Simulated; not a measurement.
# O6Ba2MoMn, a composed functional: a self-consistent calculation at fixed positions

Program: an electronic-structure code (development build), plane waves with its own PAW datasets. The cell is a slab in vacuum. It was generated, and needn't be a real material.

## Input

Lengths are in Å, energies in eV and positions fractional. Keys for the starting density, mixing and convergence are left out.

```yaml
crystal:
  lattice:
    - [5.766005, 0.0, 0.0]
    - [2.872917, -5.101752, 0.0]
    - [0.0, 0.0, 20.50523953]
  atoms:
    - { symbol: O, position: [0.474479, 0.473181, 0.52510338] }
    - { symbol: O, position: [0.310729, 0.780939, 0.41605307] }
    - { symbol: O, position: [0.779081, 0.788587, 0.41780582] }
    - { symbol: O, position: [0.95022, 0.471879, 0.52327444] }
    - { symbol: O, position: [0.782836, 0.31836, 0.41652251] }
    - { symbol: O, position: [0.480563, 0.938208, 0.52560798] }
    - { symbol: Ba, position: [0.289033, 0.29717, 0.4145282] }
    - { symbol: Ba, position: [0.958342, 0.968786, 0.52774618] }
    - { symbol: Mo, position: [0.619673, 0.633662, 0.47113784], spin: 2.0 }
    - { symbol: Mn, position: [0.303374, 0.300445, 0.5854718], spin: 4.5 }
kpoints:
  mp_grid: { grid: [4, 4, 1], shift: [0.5, 0.0, 0.0] }
magnetization:
  spin_polarized: true
scf:
  occupations: { method: fermi_dirac }
hamiltonian:
  pseudopotentials: { kind: paw }
  xc: { exchange: r2scan, correlation: pbe }
efield:
  axis: 3
  dipole_correction: true
basis:
  ecutwfc: 500
```

## Result

- Free energy: -24215.2400 eV per cell, -2421.5240 eV per atom (its zero depends on the PAW datasets)
- Energy extrapolated to zero smearing: -24215.1924 eV per cell
- Valence electrons: 85
- k-points at the start of the run: 8
- Spin: collinear
- Total spin moment of the cell: about 5.0 μB

Electrons near each atom are the smooth valence density's integral over a sphere (radii in Å: O 0.95, Ba 1.40, Mo 1.40, Mn 1.40). The spheres may overlap, only waves up to 11 Å⁻¹ are summed, and the values aren't ionic charges. The spin moments are the program's own, from other spheres that don't overlap.

| Atom | Electrons | Spin moment, μB |
|---|---|---|
| O 1 | 5.76 | 0.02 |
| O 2 | 5.64 | -0.04 |
| O 3 | 5.64 | -0.10 |
| O 4 | 5.71 | 0.01 |
| O 5 | 5.63 | -0.11 |
| O 6 | 5.74 | 0.02 |
| Ba 7 | 7.32 | 0.00 |
| Ba 8 | 7.34 | 0.01 |
| Mo 9 | 13.62 | 0.04 |
| Mn 10 | 13.82 | 4.10 |

Long-wave Fourier components of the smooth valence density, as its integral over the cell times exp(-iG·r), in electrons:

| h k l | d, Å | Re | Im |
|---|---|---|---|
| 0 0 1 | 20.505 | -77.5 | -4.49 |
| 0 0 2 | 10.253 | 57.7 | 6.95 |
| 0 0 3 | 6.835 | -31.9 | -6.20 |
| 0 0 4 | 5.126 | 7.86 | 2.46 |
| 0 1 0 | 5.102 | -12.5 | -2.87 |
| 1 0 0 | 5.024 | -13.0 | -3.17 |
| 1 1 0 | 5.016 | -10.4 | -4.57 |
| 0 1 1 | 4.951 | 18.7 | 1.55 |
| 0 1 -1 | 4.951 | 4.34 | 0.96 |
| 1 0 1 | 4.880 | 18.9 | 1.53 |
| 1 0 -1 | 4.880 | 5.10 | 1.55 |
| 1 1 1 | 4.872 | 2.69 | 1.05 |
| 1 1 -1 | 4.872 | 14.9 | 9.58 |
| 0 1 2 | 4.567 | -21.4 | 2.16 |

This state isn't known to be the ground state.
